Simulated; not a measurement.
# Re2O6, a composed functional +U: a self-consistent calculation at fixed positions

Program: an electronic-structure code (development build), plane waves with its own PAW datasets. The cell is strained, with displaced atoms. It was generated, and needn't be a real material.

## Input

Lengths are in Å, energies in eV and positions fractional. Keys for the starting density, mixing and convergence are left out.

```yaml
crystal:
  lattice:
    - [3.637158, -0.020877, -3.697687]
    - [-0.004802, 3.788786, 0.016075]
    - [3.702292, 0.011274, 3.762821]
  atoms:
    - { symbol: Re, position: [0.008429, 0.008093, 0.003906] }
    - { symbol: Re, position: [0.495719, 0.017212, 0.504698] }
    - { symbol: O, position: [0.253913, 0.012298, 0.242848] }
    - { symbol: O, position: [0.74503, 0.006949, 0.742874] }
    - { symbol: O, position: [0.00358, 0.493846, 0.996894] }
    - { symbol: O, position: [0.497901, 0.488929, 0.505722] }
    - { symbol: O, position: [0.253963, 0.008628, 0.756402] }
    - { symbol: O, position: [0.741636, 0.009954, 0.249492] }
kpoints:
  mp_grid: { grid: [4, 5, 4], shift: [0.0, 0.0, 0.5] }
magnetization:
  spin_polarized: false
scf:
  occupations: { method: gaussian, width: 0.2075 }
  lower_state_search: "off"
hamiltonian:
  pseudopotentials: { kind: paw }
  xc:
    exchange: { pbe: { weight: 1.0, kappa: 1.01, mu: 0.2505 } }
    correlation: { pbe: { weight: 1.0, beta: 0.0466 } }
  hubbard:
    projectors: all-electron-ortho-atomic
    sites: [{ species: Re, l: d, u: 3.37, j: 0.87 }]
basis:
  ecutwfc: 420
```

## Result

- Free energy: -25291.3038 eV per cell, -3161.4130 eV per atom (its zero depends on the PAW datasets)
- Energy extrapolated to zero smearing: -25291.2715 eV per cell
- Valence electrons: 66
- k-points at the start of the run: 40
- Spin: not polarised

Electrons near each atom are the smooth valence density's integral over a sphere (radii in Å: Re 1.40, O 0.95). The spheres may overlap, only waves up to 11 Å⁻¹ are summed, and the values aren't ionic charges.

| Atom | Electrons |
|---|---|
| Re 1 | 15.08 |
| Re 2 | 15.30 |
| O 3 | 5.93 |
| O 4 | 5.88 |
| O 5 | 5.81 |
| O 6 | 5.83 |
| O 7 | 5.89 |
| O 8 | 5.81 |

Eigenvalues of the Hubbard occupation matrices (for one spin):

- Re 1 5d: 0.40 0.40 0.52 0.52 0.53
- Re 2 5d: 0.41 0.41 0.51 0.52 0.52

Long-wave Fourier components of the smooth valence density, as the integral over the cell of the density times exp(-iG·r), in electrons:

| h k l | d, Å | Re | Im |
|---|---|---|---|
| 0 0 1 | 5.278 | 0.25 | 0.36 |
| 1 0 0 | 5.186 | -0.74 | -1.09 |
| 0 1 0 | 3.789 | 29.3 | -3.30 |
| 1 0 -1 | 3.730 | 29.1 | -0.43 |
| 1 0 1 | 3.669 | 28.8 | -1.43 |
| 0 1 1 | 3.084 | 0.06 | 0.40 |
| 0 1 -1 | 3.072 | 0.38 | 0.80 |
| 1 -1 0 | 3.071 | -0.40 | -1.13 |
| 1 1 0 | 3.048 | -0.74 | 0.17 |
| 1 -1 -1 | 2.669 | 5.72 | 1.17 |
| 1 1 -1 | 2.647 | 5.64 | -2.04 |
| 1 -1 1 | 2.639 | 5.65 | 0.65 |
| 0 0 2 | 2.639 | 5.64 | -1.33 |
| 1 1 1 | 2.632 | 5.51 | -2.46 |

This state isn't known to be the ground state.
